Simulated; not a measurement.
# Li4Cu2O4, PBE +U: a self-consistent calculation at fixed positions

Program: an electronic-structure code (development build), plane waves with its own PAW datasets. The cell matches entry 1006072 of the Crystallography Open Database, at 1.039 times its volume per atom.

## Input

Lengths are in Å, energies in eV and positions fractional. Keys for the starting density, mixing and convergence are left out.

```yaml
crystal:
  lattice:
    - [-1.85062589, 1.44841323, 4.74870822]
    - [1.85062589, -1.44841323, 4.74870822]
    - [3.70125178, 2.89682646, -9.49741644]
  atoms:
    - { symbol: Li, position: [0.2869, 0.7869, 0.25] }
    - { symbol: Li, position: [0.2869, 0.7869, 0.75] }
    - { symbol: Li, position: [0.7131, 0.2131, 0.25] }
    - { symbol: Li, position: [0.7131, 0.2131, 0.75] }
    - { symbol: Cu, position: [0.0, 0.5, 0.25] }
    - { symbol: Cu, position: [0.0, 0.5, 0.75] }
    - { symbol: O, position: [0.3577, 0.3577, 0.0] }
    - { symbol: O, position: [0.3577, 0.3577, 0.5] }
    - { symbol: O, position: [0.6423, 0.6423, 0.0] }
    - { symbol: O, position: [0.6423, 0.6423, 0.5] }
kpoints:
  mp_grid: { grid: [6, 5, 4], shift: [0.0, 0.0, 0.5] }
magnetization:
  spin_polarized: true
scf:
  occupations: { method: fermi_dirac, width: 0.0771 }
hamiltonian:
  pseudopotentials: { kind: paw }
  xc: pbe
  hubbard:
    projectors: all-electron-ortho-atomic
    sites:
      - { species: Cu, l: d, u_eff: 6.95 }
      - { species: O, l: p, u_eff: 6.25 }
basis:
  ecutwfc: 420
```

## Result

- Free energy: -16333.6637 eV per cell, -1633.3664 eV per atom (its zero depends on the PAW datasets)
- Energy extrapolated to zero smearing: -16333.6637 eV per cell
- Valence electrons: 74
- k-points at the start of the run: 60
- Spin: collinear
- Total spin moment of the cell: about 2.0 μB

Electrons near each atom are the smooth valence density's integral over a sphere (radii in Å: Li 1.40, Cu 1.40, O 0.95). The spheres may overlap, only waves up to 11 Å⁻¹ are summed, and the values aren't ionic charges. The spin moments are the program's own, from other spheres that don't overlap.

| Atom | Electrons | Spin moment, μB |
|---|---|---|
| Li 1 | 3.69 | 0.00 |
| Li 2 | 3.69 | 0.00 |
| Li 3 | 3.69 | 0.00 |
| Li 4 | 3.69 | 0.00 |
| Cu 5 | 18.81 | 0.73 |
| Cu 6 | 18.81 | 0.73 |
| O 7 | 5.78 | 0.13 |
| O 8 | 5.78 | 0.13 |
| O 9 | 5.78 | 0.13 |
| O 10 | 5.78 | 0.13 |

Long-wave Fourier components of the smooth valence density, as its integral over the cell times exp(-iG·r), in electrons:

| h k l | d, Å | Re | Im |
|---|---|---|---|
| 1 1 -2 | 4.749 | 20.1 | 0.00 |
| 0 1 0 | 3.449 | -41.2 | 0.00 |
| 1 0 -2 | 3.449 | -41.2 | 0.00 |
| 0 1 -2 | 2.771 | 15.1 | 0.00 |
| 1 0 0 | 2.771 | 15.1 | 0.00 |
| 1 2 -2 | 2.406 | -16.2 | 0.00 |
| 2 1 -4 | 2.406 | -16.2 | 0.00 |
| 2 2 -4 | 2.374 | 15.9 | 0.00 |
| 0 0 2 | 2.281 | -17.0 | 0.00 |
| 1 -1 0 | 2.281 | -17.0 | 0.00 |
| 1 2 -4 | 2.137 | 40.0 | 0.00 |
| 2 1 -2 | 2.137 | 40.0 | 0.00 |
| 0 2 -2 | 2.056 | -20.5 | 0.00 |
| 1 1 0 | 2.056 | -20.5 | 0.00 |

This state isn't known to be the ground state.
